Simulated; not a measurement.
# Sn2Te2, PBE: a self-consistent calculation at fixed positions

Program: an electronic-structure code (development build), plane waves with its own PAW datasets. The cell is strained, with displaced atoms. It was generated, and needn't be a real material.

## Input

Lengths are in Å, energies in eV and positions fractional. Keys for the starting density, mixing and convergence are left out.

```yaml
crystal:
  lattice:
    - [-3.131971, 6.416197, 2.992086]
    - [3.254302, -0.047035, 3.208486]
    - [3.130114, 3.168594, 0.077153]
  atoms:
    - { symbol: Sn, position: [0.012202, 0.988032, 0.05485], spin: 0.25 }
    - { symbol: Sn, position: [0.489786, 0.510597, 0.98588], spin: 0.25 }
    - { symbol: Te, position: [0.235782, 0.712359, 0.533884], spin: 0.25 }
    - { symbol: Te, position: [0.773421, 0.307946, 0.429623], spin: 0.25 }
kpoints:
  mp_grid: { grid: [3, 5, 5], shift: [0.5, 0.0, 0.5] }
magnetization:
  spin_polarized: true
scf:
  occupations: { method: fermi_dirac, width: 0.0613 }
hamiltonian:
  pseudopotentials: { kind: paw }
  xc: pbe
basis:
  ecutwfc: 420
total_charge: -1.0
```

## Result

- Free energy: -25998.9905 eV per cell, -6499.7476 eV per atom (its zero depends on the PAW datasets)
- Energy extrapolated to zero smearing: -25998.9658 eV per cell
- Valence electrons: 61
- k-points at the start of the run: 38
- Spin: collinear, with every site's spin moment under 0.01 μB

Electrons near each atom are the smooth valence density's integral over a sphere (radii in Å: Sn 1.40, Te 1.40). The spheres may overlap, only waves up to 11 Å⁻¹ are summed, and the values aren't ionic charges.

| Atom | Electrons |
|---|---|
| Sn 1 | 12.28 |
| Sn 2 | 12.16 |
| Te 3 | 14.21 |
| Te 4 | 14.19 |

Long-wave Fourier components of the smooth valence density, as its integral over the cell times exp(-iG·r), in electrons:

| h k l | d, Å | Re | Im |
|---|---|---|---|
| 1 0 0 | 7.170 | 3.37 | -1.83 |
| 0 1 1 | 3.847 | -0.95 | -2.81 |
| 0 1 0 | 3.845 | -6.64 | 1.78 |
| 1 0 1 | 3.812 | 3.92 | -5.00 |
| 1 -1 0 | 3.755 | -2.88 | -0.97 |
| 1 1 1 | 3.683 | -3.55 | -2.87 |
| 2 0 0 | 3.585 | -2.52 | 0.97 |
| 0 0 1 | 3.562 | -2.26 | -4.62 |
| 2 0 1 | 3.200 | 35.6 | -1.12 |
| 1 -1 -1 | 3.157 | 36.1 | 0.41 |
| 1 1 0 | 3.112 | 34.4 | -1.69 |
| 2 -1 0 | 2.974 | 1.15 | -3.39 |
| 2 1 1 | 2.901 | -4.36 | -4.40 |
| 1 0 -1 | 2.798 | -7.75 | 3.30 |

This state isn't known to be the ground state.
